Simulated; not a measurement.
# Ir2P4Hg2Br2S2, PBE: a self-consistent calculation at fixed positions

Program: an electronic-structure code (development build), plane waves with its own PAW datasets. The cell is a stack of two films. It was generated, and needn't be a real material.

## Input

Lengths are in Å, energies in eV and positions fractional. Keys for the starting density, mixing and convergence are left out.

```yaml
crystal:
  lattice:
    - [6.00831, 0.035037, 0.050398]
    - [0.027068, 4.629595, -0.023918]
    - [0.097767, -0.060056, 11.795763]
  atoms:
    - { symbol: Ir, position: [0.982735, 0.351569, 0.196067] }
    - { symbol: Ir, position: [0.474994, 0.835345, 0.067435] }
    - { symbol: P, position: [0.342643, 0.506138, 0.197894] }
    - { symbol: P, position: [0.597225, 0.171093, 0.194407] }
    - { symbol: P, position: [0.093263, 0.002234, 0.069733] }
    - { symbol: P, position: [0.838765, 0.670717, 0.071153] }
    - { symbol: Hg, position: [0.809301, 0.75769, 0.79915] }
    - { symbol: Hg, position: [0.709972, 0.253539, 0.511704] }
    - { symbol: Br, position: [0.500684, 0.74971, 0.674149] }
    - { symbol: Br, position: [0.007405, 0.257339, 0.638046] }
    - { symbol: S, position: [0.100924, 0.761886, 0.905911] }
    - { symbol: S, position: [0.42811, 0.265051, 0.404227] }
kpoints:
  mp_grid: { grid: [3, 4, 2], shift: [0.5, 0.0, 0.0] }
magnetization:
  spin_polarized: false
scf:
  occupations: { method: fermi_dirac }
  lower_state_search: "off"
hamiltonian:
  pseudopotentials: { kind: paw }
  xc: pbe
basis:
  ecutwfc: 420
```

## Result

- Free energy: -61888.9596 eV per cell, -5157.4133 eV per atom (its zero depends on the PAW datasets)
- Energy extrapolated to zero smearing: -61888.8690 eV per cell
- Valence electrons: 120
- k-points at the start of the run: 14
- Spin: not polarised

Electrons near each atom are the smooth valence density's integral over a sphere (radii in Å: Ir 1.40, P 1.39, Hg 1.40, Br 1.40, S 1.32). The spheres may overlap, only waves up to 11 Å⁻¹ are summed, and the values aren't ionic charges.

| Atom | Electrons |
|---|---|
| Ir 1 | 16.21 |
| Ir 2 | 16.19 |
| P 3 | 4.89 |
| P 4 | 4.76 |
| P 5 | 5.03 |
| P 6 | 4.96 |
| Hg 7 | 18.80 |
| Hg 8 | 18.86 |
| Br 9 | 6.13 |
| Br 10 | 6.18 |
| S 11 | 5.53 |
| S 12 | 5.40 |

Long-wave Fourier components of the smooth valence density, as its integral over the cell times exp(-iG·r), in electrons:

| h k l | d, Å | Re | Im |
|---|---|---|---|
| 0 0 1 | 11.794 | 11.1 | -4.29 |
| 1 0 0 | 6.007 | 1.49 | 27.2 |
| 0 0 2 | 5.897 | -0.35 | -24.3 |
| 1 0 1 | 5.390 | -9.23 | -8.44 |
| 1 0 -1 | 5.317 | 21.8 | -17.1 |
| 0 1 0 | 4.629 | -1.05 | 0.82 |
| 0 1 -1 | 4.324 | 30.8 | 29.6 |
| 0 1 1 | 4.294 | -19.5 | 42.0 |
| 1 0 2 | 4.244 | -22.1 | 3.83 |
| 1 0 -2 | 4.173 | -16.2 | -3.14 |
| 0 0 3 | 3.931 | -28.9 | -12.0 |
| 1 1 0 | 3.688 | -7.49 | -10.6 |
| 0 1 -2 | 3.660 | 19.4 | -10.8 |
| 1 -1 0 | 3.646 | -13.3 | 8.59 |

This state isn't known to be the ground state.
